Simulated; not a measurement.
# Hf2Os, a composed functional: a self-consistent calculation at fixed positions

Program: an electronic-structure code (development build), plane waves with its own PAW datasets. The cell is a known structure type with other elements put in, at an estimated volume. It was generated, and needn't be a real material.

## Input

Lengths are in Å, energies in eV and positions fractional. Keys for the starting density, mixing and convergence are left out.

```yaml
crystal:
  lattice:
    - [0.0, 3.134883, 0.0]
    - [3.134883, 0.0, 0.0]
    - [1.567442, 1.567442, -5.630399]
  atoms:
    - { symbol: Hf, position: [0.34, 0.34, 0.32], spin: 0.0 }
    - { symbol: Hf, position: [0.66, 0.66, 0.68], spin: 0.0 }
    - { symbol: Os, position: [0.0, 0.0, 0.0], spin: 2.0 }
kpoints:
  mp_grid: { grid: [6, 6, 3], shift: [0, 0, 0] }
magnetization:
  spin_polarized: true
scf:
  occupations: { method: gaussian, width: 0.0283 }
hamiltonian:
  pseudopotentials: { kind: paw }
  xc:
    exchange: pbe
    correlation: pbe
    exx: { coeff: 0.191, omega: 0.305 }
basis:
  ecutwfc: 420
```

## Result

- Free energy: -42829.4596 eV per cell, -14276.4865 eV per atom (its zero depends on the PAW datasets)
- Energy extrapolated to zero smearing: -42829.4593 eV per cell
- Valence electrons: 68
- k-points at the start of the run: 34
- Spin: collinear, with every site's spin moment under 0.01 μB

Electrons near each atom are the smooth valence density's integral over a sphere (radii in Å: Hf 1.40, Os 1.40). The spheres may overlap, only waves up to 11 Å⁻¹ are summed, and the values aren't ionic charges.

| Atom | Electrons |
|---|---|
| Hf 1 | 24.17 |
| Hf 2 | 24.17 |
| Os 3 | 14.87 |

Long-wave Fourier components of the smooth valence density, as the integral over the cell of the density times exp(-iG·r), in electrons:

| h k l | d, Å | Re | Im |
|---|---|---|---|
| 0 0 1 | 5.630 | -5.93 | 0.00 |
| 0 1 0 | 3.020 | -9.55 | 0.00 |
| 0 1 1 | 3.020 | -9.55 | 0.00 |
| 1 0 0 | 3.020 | -9.55 | 0.00 |
| 1 0 1 | 3.020 | -9.55 | 0.00 |
| 0 0 2 | 2.815 | -12.7 | 0.00 |
| 0 1 2 | 2.406 | 35.9 | 0.00 |
| 1 0 2 | 2.406 | 35.9 | 0.00 |
| 0 1 -1 | 2.406 | 35.9 | 0.00 |
| 1 0 -1 | 2.406 | 35.9 | 0.00 |
| 1 1 1 | 2.217 | 33.1 | 0.00 |
| 1 -1 0 | 2.217 | 33.1 | 0.00 |
| 1 1 0 | 2.063 | -5.29 | 0.00 |
| 1 1 2 | 2.063 | -5.29 | 0.00 |

This state isn't known to be the ground state.
